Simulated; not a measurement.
# Bi4Fe4O12, PBE +U: a self-consistent calculation at fixed positions

Program: an electronic-structure code (development build), plane waves with its own PAW datasets. The cell matches entry 4336775 of the Crystallography Open Database, at 0.968 times its volume per atom.

## Input

Lengths are in Å, energies in eV and positions fractional. Keys for the starting density, mixing and convergence are left out.

```yaml
crystal:
  lattice:
    - [0.0, 3.18615955, 9.14672064]
    - [5.51857796, 0.0, 0.0]
    - [0.0, -3.18615955, 4.57336032]
  atoms:
    - { symbol: Bi, position: [0.0, 0.0, 0.0] }
    - { symbol: Bi, position: [0.5, 0.5, 0.0] }
    - { symbol: Bi, position: [0.0, 0.5, 0.5] }
    - { symbol: Bi, position: [0.5, 0.0, 0.5] }
    - { symbol: Fe, position: [0.2208, 0.0, 0.2208], spin: 4.0 }
    - { symbol: Fe, position: [0.7208, 0.5, 0.2208], spin: -4.0 }
    - { symbol: Fe, position: [0.2208, 0.5, 0.7208], spin: 4.0 }
    - { symbol: Fe, position: [0.7208, 0.0, 0.7208], spin: -4.0 }
    - { symbol: O, position: [0.4604, 0.9373, 0.9343] }
    - { symbol: O, position: [0.9604, 0.4373, 0.9343] }
    - { symbol: O, position: [0.166, 0.7683, 0.5231] }
    - { symbol: O, position: [0.666, 0.2683, 0.5231] }
    - { symbol: O, position: [0.2287, 0.2944, 0.3977] }
    - { symbol: O, position: [0.7287, 0.7944, 0.3977] }
    - { symbol: O, position: [0.2287, 0.2056, 0.8977] }
    - { symbol: O, position: [0.7287, 0.7056, 0.8977] }
    - { symbol: O, position: [0.4604, 0.5627, 0.4343] }
    - { symbol: O, position: [0.9604, 0.0627, 0.4343] }
    - { symbol: O, position: [0.166, 0.7317, 0.0231] }
    - { symbol: O, position: [0.666, 0.2317, 0.0231] }
kpoints:
  mp_grid: { grid: [3, 3, 4], shift: [0.5, 0.0, 0.0] }
magnetization:
  spin_polarized: true
scf:
  occupations: { method: fermi_dirac }
hamiltonian:
  pseudopotentials: { kind: paw }
  xc: pbe
  hubbard:
    projectors: atomic
    sites: [{ species: Fe, l: d, u: 7.02, j: 0.74 }]
basis:
  ecutwfc: 420
```

## Result

- Free energy: -74299.6349 eV per cell, -3714.9817 eV per atom (its zero depends on the PAW datasets)
- Energy extrapolated to zero smearing: -74299.6349 eV per cell
- Valence electrons: 196
- k-points at the start of the run: 19 (the crystal's symmetry wasn't imposed)
- Spin: collinear
- Total spin moment of the cell: about 0.0 μB

Electrons near each atom are the smooth valence density's integral over a sphere (radii in Å: Bi 1.40, Fe 1.40, O 0.95). The spheres may overlap, only waves up to 11 Å⁻¹ are summed, and the values aren't ionic charges. The spin moments are the program's own, from other spheres that don't overlap.

| Atom | Electrons | Spin moment, μB |
|---|---|---|
| Bi 1 | 12.72 | 0.00 |
| Bi 2 | 12.72 | 0.00 |
| Bi 3 | 12.72 | 0.00 |
| Bi 4 | 12.72 | 0.00 |
| Fe 5 | 16.01 | -3.75 |
| Fe 6 | 16.01 | -3.75 |
| Fe 7 | 16.01 | 3.75 |
| Fe 8 | 16.01 | 3.75 |
| O 9 | 5.72 | -0.04 |
| O 10 | 5.72 | -0.04 |
| O 11 | 5.72 | -0.04 |
| O 12 | 5.72 | -0.04 |
| O 13 | 5.72 | -0.04 |
| O 14 | 5.72 | -0.04 |
| O 15 | 5.72 | 0.04 |
| O 16 | 5.72 | 0.04 |
| O 17 | 5.72 | 0.04 |
| O 18 | 5.72 | 0.04 |
| O 19 | 5.72 | 0.04 |
| O 20 | 5.72 | 0.04 |

Long-wave Fourier components of the smooth valence density, as its integral over the cell times exp(-iG·r), in electrons:

| h k l | d, Å | Re | Im |
|---|---|---|---|
| 2 0 0 | 3.921 | -19.6 | -31.5 |
| 1 1 1 | 3.921 | -19.6 | -31.5 |
| 1 -1 1 | 3.921 | -19.6 | -31.5 |
| 2 0 2 | 2.787 | 52.3 | 16.6 |
| 3 1 1 | 2.787 | 52.3 | 16.6 |
| 3 -1 1 | 2.787 | 52.3 | 16.6 |
| 1 1 -1 | 2.759 | 52.1 | 0.00 |
| 1 -1 -1 | 2.759 | 52.1 | 0.00 |
| 0 2 0 | 2.759 | 52.1 | 0.00 |
| 3 1 0 | 2.363 | 17.3 | -13.3 |
| 3 -1 0 | 2.363 | -17.3 | 13.3 |
| 1 1 2 | 2.363 | 17.3 | -13.3 |
| 1 -1 2 | 2.363 | -17.3 | 13.3 |
| 2 2 1 | 2.363 | -17.3 | 13.3 |

This state isn't known to be the ground state.
